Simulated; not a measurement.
# Sb4Nb, a composed functional: a self-consistent calculation at fixed positions

Program: an electronic-structure code (development build), plane waves with its own PAW datasets. The cell is a crystal's, with a point defect. It was generated, and needn't be a real material.

## Input

Lengths are in Å, energies in eV and positions fractional. Keys for the starting density, mixing and convergence are left out.

```yaml
crystal:
  lattice:
    - [-0.056079, 3.556098, 0.109037]
    - [5.110727, -1.857098, -0.102155]
    - [-0.898338, 1.576125, -7.255887]
  atoms:
    - { symbol: Sb, position: [0.183109, 0.224957, 0.96077] }
    - { symbol: Sb, position: [0.800959, 0.759657, 0.040552] }
    - { symbol: Nb, position: [0.136308, 0.578527, 0.314937], spin: 1.0 }
    - { symbol: Sb, position: [0.577997, 0.768467, 0.604197] }
    - { symbol: Sb, position: [0.364176, 0.202171, 0.396784] }
kpoints:
  mp_grid: { grid: [3, 2, 2], shift: [0, 0, 0] }
magnetization:
  spin_polarized: true
scf:
  occupations: { method: cold, width: 0.1899 }
hamiltonian:
  pseudopotentials: { kind: paw }
  xc:
    exchange: pbe
    correlation: pbe
    exx: { coeff: 0.231, omega: 0.269 }
basis:
  ecutwfc: 420
```

## Result

The hybrid ran on the mesh above. Its free energy and density were then corrected to a 6×4×3 mesh, by adding the change that a PBE run showed between the two meshes.

- Free energy: -30506.4588 eV per cell, -6101.2918 eV per atom (its zero depends on the PAW datasets)
- Valence electrons: 73
- k-points at the start of the run: 8
- Spin: collinear
- Total spin moment of the cell: about 0.2 μB

Electrons near each atom are the smooth valence density's integral over a sphere (radii in Å: Sb 1.40, Nb 1.40). The spheres may overlap, only waves up to 11 Å⁻¹ are summed, and the values aren't ionic charges. The spin moments are the program's own, from other spheres that don't overlap.

| Atom | Electrons | Spin moment, μB |
|---|---|---|
| Sb 1 | 13.11 | 0.01 |
| Sb 2 | 13.22 | 0.00 |
| Nb 3 | 11.38 | 0.13 |
| Sb 4 | 13.05 | -0.01 |
| Sb 5 | 13.15 | 0.01 |

Long-wave Fourier components of the smooth valence density, as its integral over the cell times exp(-iG·r), in electrons:

| h k l | d, Å | Re | Im |
|---|---|---|---|
| 0 0 1 | 7.308 | 0.10 | -10.6 |
| 0 1 0 | 5.050 | -1.34 | 5.36 |
| 0 1 -1 | 4.387 | 5.72 | -8.55 |
| 0 1 1 | 3.955 | -1.82 | 4.31 |
| 0 0 2 | 3.654 | 17.6 | 5.84 |
| 1 -1 0 | 3.317 | 20.0 | 3.51 |
| 1 0 0 | 3.294 | -2.85 | -7.91 |
| 1 -1 1 | 3.288 | 4.84 | 3.75 |
| 1 0 1 | 3.166 | 8.35 | -0.80 |
| 0 1 -2 | 3.129 | -16.5 | 0.35 |
| 1 0 -1 | 2.863 | 21.5 | 8.94 |
| 0 1 2 | 2.816 | 27.9 | -4.09 |
| 1 -1 -1 | 2.809 | 20.1 | -5.79 |
| 1 -1 2 | 2.757 | 30.2 | -4.31 |

This state isn't known to be the ground state.
